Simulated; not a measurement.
# Rh2CeAg2, PBEsol: a self-consistent calculation at fixed positions

Program: an electronic-structure code (development build), plane waves with its own PAW datasets. The cell is a known structure type with other elements put in, at an estimated volume. It was generated, and needn't be a real material.

## Input

Lengths are in Å, energies in eV and positions fractional. Keys for the starting density, mixing and convergence are left out.

```yaml
crystal:
  lattice:
    - [0.0, 4.140997, 0.0]
    - [4.140997, 0.0, 0.0]
    - [2.070498, 2.070498, -5.187215]
  atoms:
    - { symbol: Rh, position: [0.378, 0.378, 0.244] }
    - { symbol: Rh, position: [0.622, 0.622, 0.756] }
    - { symbol: Ce, position: [0.0, 0.0, 0.0] }
    - { symbol: Ag, position: [0.75, 0.25, 0.5] }
    - { symbol: Ag, position: [0.25, 0.75, 0.5] }
kpoints:
  mp_grid: { grid: [5, 5, 4], shift: [0.0, 0.0, 0.0] }
magnetization:
  spin_polarized: false
scf:
  occupations: { method: fermi_dirac }
  lower_state_search: "off"
hamiltonian:
  pseudopotentials: { kind: paw }
  xc: pbesol
basis:
  ecutwfc: 420
```

## Result

- Free energy: -34205.6226 eV per cell, -6841.1245 eV per atom (its zero depends on the PAW datasets)
- Energy extrapolated to zero smearing: -34205.4949 eV per cell
- Valence electrons: 84
- k-points at the start of the run: 33
- Spin: not polarised

Electrons near each atom are the smooth valence density's integral over a sphere (radii in Å: Rh 1.40, Ce 1.40, Ag 1.40). The spheres may overlap, only waves up to 11 Å⁻¹ are summed, and the values aren't ionic charges.

| Atom | Electrons |
|---|---|
| Rh 1 | 16.57 |
| Rh 2 | 16.57 |
| Ce 3 | 9.27 |
| Ag 4 | 18.59 |
| Ag 5 | 18.59 |

Long-wave Fourier components of the smooth valence density, as its integral over the cell times exp(-iG·r), in electrons:

| h k l | d, Å | Re | Im |
|---|---|---|---|
| 0 0 1 | 5.187 | -23.2 | 0.00 |
| 0 1 0 | 3.846 | -11.9 | 0.00 |
| 0 1 1 | 3.846 | -11.9 | 0.00 |
| 1 0 0 | 3.846 | -11.9 | 0.00 |
| 1 0 1 | 3.846 | -11.9 | 0.00 |
| 1 1 1 | 2.928 | 0.54 | 0.00 |
| 1 -1 0 | 2.928 | 0.54 | 0.00 |
| 0 1 -1 | 2.654 | 16.3 | 0.00 |
| 1 0 -1 | 2.654 | 16.3 | 0.00 |
| 0 1 2 | 2.654 | 16.3 | 0.00 |
| 1 0 2 | 2.654 | 16.3 | 0.00 |
| 0 0 2 | 2.594 | 7.12 | 0.00 |
| 1 1 0 | 2.550 | 25.9 | 0.00 |
| 1 1 2 | 2.550 | 25.9 | 0.00 |

This state isn't known to be the ground state.
